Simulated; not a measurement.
# WSi2Be8B2, PBE: a self-consistent calculation at fixed positions

Program: an electronic-structure code (development build), plane waves with its own PAW datasets. The cell is a stack of two films. It was generated, and needn't be a real material.

## Input

Lengths are in Å, energies in eV and positions fractional. Keys for the starting density, mixing and convergence are left out.

```yaml
crystal:
  lattice:
    - [3.921745, -0.054972, 0.103826]
    - [0.517637, 3.177079, -0.142585]
    - [0.258312, -0.486566, 10.071058]
  atoms:
    - { symbol: W, position: [0.005124, 0.624731, 0.13988] }
    - { symbol: Si, position: [0.415476, 0.935089, 0.276663] }
    - { symbol: Si, position: [0.545834, 0.351777, 0.065087] }
    - { symbol: Be, position: [0.983182, 0.296902, 0.918032] }
    - { symbol: Be, position: [0.527647, 0.798558, 0.929904] }
    - { symbol: Be, position: [0.989822, 0.801023, 0.576684] }
    - { symbol: Be, position: [0.510709, 0.331181, 0.615995] }
    - { symbol: B, position: [0.027196, 0.811001, 0.378953] }
    - { symbol: B, position: [0.506095, 0.337126, 0.810557] }
    - { symbol: Be, position: [0.014889, 0.285015, 0.468182] }
    - { symbol: Be, position: [0.535548, 0.823583, 0.474338] }
    - { symbol: Be, position: [0.493515, 0.81246, 0.721458] }
    - { symbol: Be, position: [0.016405, 0.307928, 0.723364] }
kpoints:
  mp_grid: { grid: [5, 6, 2], shift: [0.0, 0.0, 0.0] }
magnetization:
  spin_polarized: false
scf:
  occupations: { method: gaussian, width: 0.0311 }
hamiltonian:
  pseudopotentials: { kind: paw }
  xc: pbe
basis:
  ecutwfc: 420
```

## Result

- Free energy: -12702.8614 eV per cell, -977.1432 eV per atom (its zero depends on the PAW datasets)
- Energy extrapolated to zero smearing: -12702.8606 eV per cell
- Valence electrons: 44
- k-points at the start of the run: 32
- Spin: not polarised

Electrons near each atom are the smooth valence density's integral over a sphere (radii in Å: W 1.40, Si 1.40, Be 1.31, B 1.15). The spheres may overlap, only waves up to 11 Å⁻¹ are summed, and the values aren't ionic charges.

| Atom | Electrons |
|---|---|
| W 1 | 12.88 |
| Si 2 | 3.85 |
| Si 3 | 4.41 |
| Be 4 | 2.24 |
| Be 5 | 2.62 |
| Be 6 | 2.56 |
| Be 7 | 2.62 |
| B 8 | 3.18 |
| B 9 | 3.12 |
| Be 10 | 2.78 |
| Be 11 | 2.36 |
| Be 12 | 2.81 |
| Be 13 | 2.26 |

Long-wave Fourier components of the smooth valence density, as its integral over the cell times exp(-iG·r), in electrons:

| h k l | d, Å | Re | Im |
|---|---|---|---|
| 0 0 1 | 10.025 | 6.16 | -7.80 |
| 0 0 2 | 5.013 | -1.80 | -8.19 |
| 1 0 0 | 3.873 | 5.93 | -0.57 |
| 1 0 1 | 3.696 | 0.98 | -7.38 |
| 1 0 -1 | 3.535 | 3.36 | 8.49 |
| 0 0 3 | 3.342 | -6.50 | -5.41 |
| 0 1 0 | 3.173 | -5.47 | 5.17 |
| 1 0 2 | 3.168 | 0.60 | -5.17 |
| 0 1 -1 | 3.113 | -11.8 | -1.16 |
| 1 0 -2 | 2.971 | -0.02 | 7.02 |
| 0 1 1 | 2.944 | 1.11 | 3.19 |
| 0 1 -2 | 2.806 | -3.30 | -6.28 |
| 1 1 0 | 2.659 | -3.43 | 4.77 |
| 1 0 3 | 2.618 | -4.59 | -3.34 |

This state isn't known to be the ground state.
